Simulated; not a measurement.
# Fe2Rb2S3, a composed functional: a self-consistent calculation at fixed positions

Program: an electronic-structure code (development build), plane waves with its own PAW datasets. The cell is a crystal's, with a point defect. It was generated, and needn't be a real material.

## Input

Lengths are in Å, energies in eV and positions fractional. Keys for the starting density, mixing and convergence are left out.

```yaml
crystal:
  lattice:
    - [3.640349, 5.877741, 0.026373]
    - [3.66979, -5.895876, -0.014167]
    - [2.053332, -0.022548, -5.100498]
  atoms:
    - { symbol: Fe, position: [0.992539, 0.940851, 0.782419] }
    - { symbol: Fe, position: [0.02178, 0.993594, 0.270885] }
    - { symbol: Rb, position: [0.351208, 0.671184, 0.720287] }
    - { symbol: Rb, position: [0.683663, 0.304888, 0.344334] }
    - { symbol: S, position: [0.258129, 0.091588, 0.924937] }
    - { symbol: S, position: [0.651315, 0.88708, 0.099219] }
    - { symbol: S, position: [0.078125, 0.298857, 0.370228] }
kpoints:
  mp_grid: { grid: [3, 3, 4], shift: [0.0, 0.0, 0.5] }
magnetization:
  spin_polarized: false
scf:
  occupations: { method: fermi_dirac }
  lower_state_search: "off"
hamiltonian:
  pseudopotentials: { kind: paw }
  xc: { exchange: { rpbe: 0.88, slater: 0.12 }, correlation: lyp }
basis:
  ecutwfc: 420
```

## Result

- Free energy: -18163.8666 eV per cell, -2594.8381 eV per atom (its zero depends on the PAW datasets)
- Energy extrapolated to zero smearing: -18163.6845 eV per cell
- Valence electrons: 68
- k-points at the start of the run: 18
- Spin: not polarised

Electrons near each atom are the smooth valence density's integral over a sphere (radii in Å: Fe 1.40, Rb 1.40, S 1.32). The spheres may overlap, only waves up to 11 Å⁻¹ are summed, and the values aren't ionic charges.

| Atom | Electrons |
|---|---|
| Fe 1 | 15.54 |
| Fe 2 | 15.83 |
| Rb 3 | 7.45 |
| Rb 4 | 7.49 |
| S 5 | 5.64 |
| S 6 | 5.15 |
| S 7 | 5.29 |

Long-wave Fourier components of the smooth valence density, as its integral over the cell times exp(-iG·r), in electrons:

| h k l | d, Å | Re | Im |
|---|---|---|---|
| 1 -1 0 | 5.887 | 23.7 | 0.01 |
| 0 1 0 | 5.884 | 28.7 | 1.24 |
| 1 0 0 | 5.874 | 22.9 | -3.76 |
| 0 0 1 | 5.104 | 0.78 | -3.25 |
| 0 1 1 | 4.685 | -5.49 | 4.78 |
| 1 0 1 | 4.656 | 7.79 | -4.29 |
| 1 -1 -1 | 3.869 | 4.71 | -2.12 |
| 1 -1 1 | 3.843 | 5.03 | -1.13 |
| 1 1 1 | 3.486 | -10.8 | 3.27 |
| 1 -2 0 | 3.400 | 32.2 | -12.5 |
| 2 -1 0 | 3.394 | 28.7 | -10.6 |
| 1 1 0 | 3.393 | 25.7 | -0.69 |
| 1 0 -1 | 3.359 | -8.12 | 1.09 |
| 0 1 -1 | 3.353 | 18.8 | 6.02 |

This state isn't known to be the ground state.
